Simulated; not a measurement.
# GeOsAl, a composed functional +U: a self-consistent calculation at fixed positions

Program: an electronic-structure code (development build), plane waves with its own PAW datasets. The cell is a known structure type with other elements put in, then strained and with its atoms displaced. It was generated, and needn't be a real material.

## Input

Lengths are in Å, energies in eV and positions fractional. Keys for the starting density, mixing and convergence are left out.

```yaml
crystal:
  lattice:
    - [0.000773, 3.037787, 3.038482]
    - [3.037231, 0.001956, 3.037299]
    - [3.034325, 3.033698, 0.004863]
  atoms:
    - { symbol: Ge, position: [0.510248, 0.567342, 0.474363] }
    - { symbol: Os, position: [0.745809, 0.790235, 0.684222] }
    - { symbol: Al, position: [0.233351, 0.263381, 0.231535] }
kpoints:
  mp_grid: { grid: [5, 5, 5], shift: [0.0, 0.0, 0.0] }
magnetization:
  spin_polarized: false
scf:
  occupations: { method: gaussian, width: 0.1074 }
  lower_state_search: "off"
hamiltonian:
  pseudopotentials: { kind: paw }
  xc: { exchange: { pbe: 0.2, b88: 0.8 }, correlation: lyp }
  hubbard:
    projectors: all-electron-ortho-atomic
    sites: [{ species: Os, l: d, u_eff: 2.86 }]
basis:
  ecutwfc: 420
```

## Result

- Free energy: -16240.7047 eV per cell, -5413.5682 eV per atom (its zero depends on the PAW datasets)
- Energy extrapolated to zero smearing: -16240.7011 eV per cell
- Valence electrons: 33
- k-points at the start of the run: 63
- Spin: not polarised

Electrons near each atom are the smooth valence density's integral over a sphere (radii in Å: Ge 1.40, Os 1.40, Al 1.40). The spheres may overlap, only waves up to 11 Å⁻¹ are summed, and the values aren't ionic charges.

| Atom | Electrons |
|---|---|
| Ge 1 | 13.34 |
| Os 2 | 14.86 |
| Al 3 | 2.03 |

Eigenvalues of the Hubbard occupation matrices (for one spin):

- Os 2 5d: 0.70 0.71 0.75 0.76 0.76

Long-wave Fourier components of the smooth valence density, as its integral over the cell times exp(-iG·r), in electrons:

| h k l | d, Å | Re | Im |
|---|---|---|---|
| 1 1 1 | 3.508 | -8.03 | -6.23 |
| 1 0 0 | 3.506 | -10.7 | 10.4 |
| 0 1 0 | 3.505 | -6.96 | 13.7 |
| 0 0 1 | 3.500 | -14.5 | 7.14 |
| 1 1 0 | 3.035 | -0.90 | -2.55 |
| 0 1 1 | 3.035 | -0.21 | -4.07 |
| 1 0 1 | 3.035 | 0.87 | -3.14 |
| 2 1 1 | 2.148 | 12.7 | -1.72 |
| 1 2 1 | 2.148 | 11.4 | -5.63 |
| 1 -1 0 | 2.147 | 12.7 | 4.28 |
| 1 1 2 | 2.145 | 12.3 | 1.99 |
| 1 0 -1 | 2.145 | 12.8 | -3.89 |
| 0 1 -1 | 2.144 | 10.9 | -7.78 |
| 2 2 1 | 1.832 | -4.41 | 9.35 |

This state isn't known to be the ground state.
